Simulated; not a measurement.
# Pd2Se4, PBEsol: a self-consistent calculation at fixed positions

Program: an electronic-structure code (development build), plane waves with its own PAW datasets. The cell is a known structure type with other elements put in, at an estimated volume. It was generated, and needn't be a real material.

## Input

Lengths are in Å, energies in eV and positions fractional. Keys for the starting density, mixing and convergence are left out.

```yaml
crystal:
  lattice:
    - [0.0, 5.40374782, 0.0]
    - [5.40374782, 0.0, 0.0]
    - [2.70187441, 2.70187441, -4.87527524]
  atoms:
    - { symbol: Pd, position: [0.5, 0.5, 0.0], spin: 1, spin_axis: [0.14463, -0.9833, 0.1105] }
    - { symbol: Se, position: [0.3882, 0.8944, 0.7436] }
    - { symbol: Se, position: [0.1056, 0.1318, 0.2564] }
    - { symbol: Se, position: [0.8682, 0.362, 0.7436] }
    - { symbol: Se, position: [0.638, 0.6118, 0.2564] }
    - { symbol: Pd, position: [0.25, 0.75, 0.5], spin: 1, spin_axis: [-0.21346, 0.67925, -0.70217] }
kpoints:
  mp_grid: { grid: [4, 4, 4], shift: [0.0, 0.0, 0.0] }
magnetization:
  noncollinear: true
  spin_orbit: false
scf:
  occupations: { method: fermi_dirac }
hamiltonian:
  pseudopotentials: { kind: paw }
  xc: pbesol
basis:
  ecutwfc: 420
```

## Result

- Free energy: -35508.8276 eV per cell, -5918.1379 eV per atom (its zero depends on the PAW datasets)
- Energy extrapolated to zero smearing: -35508.7399 eV per cell
- Valence electrons: 100
- k-points at the start of the run: 14
- Spin: spinor wavefunctions, with every site's spin moment under 0.01 μB

Electrons near each atom are the smooth valence density's integral over a sphere (radii in Å: Pd 1.40, Se 1.40). The spheres may overlap, only waves up to 11 Å⁻¹ are summed, and the values aren't ionic charges.

| Atom | Electrons |
|---|---|
| Pd 1 | 17.66 |
| Se 2 | 15.05 |
| Se 3 | 15.05 |
| Se 4 | 15.05 |
| Se 5 | 15.05 |
| Pd 6 | 17.57 |

Long-wave Fourier components of the smooth valence density, as the integral over the cell of the density times exp(-iG·r), in electrons:

| h k l | d, Å | Re | Im |
|---|---|---|---|
| 0 0 1 | 4.875 | -2.18 | 0.00 |
| 0 1 0 | 4.726 | -14.1 | 11.6 |
| 0 1 1 | 4.726 | -14.1 | -11.6 |
| 1 0 0 | 4.726 | -14.1 | -11.6 |
| 1 0 1 | 4.726 | -14.1 | 11.6 |
| 1 -1 0 | 3.821 | -0.31 | 0.00 |
| 1 1 1 | 3.821 | -0.31 | 0.00 |
| 1 -1 1 | 3.007 | 23.2 | -42.9 |
| 1 -1 -1 | 3.007 | 23.2 | 42.9 |
| 1 1 0 | 3.007 | 23.2 | -42.9 |
| 1 1 2 | 3.007 | 23.2 | 42.9 |
| 0 1 2 | 2.785 | -11.4 | 13.0 |
| 0 1 -1 | 2.785 | -11.4 | -13.0 |
| 1 0 2 | 2.785 | -11.4 | -13.0 |

This state isn't known to be the ground state.
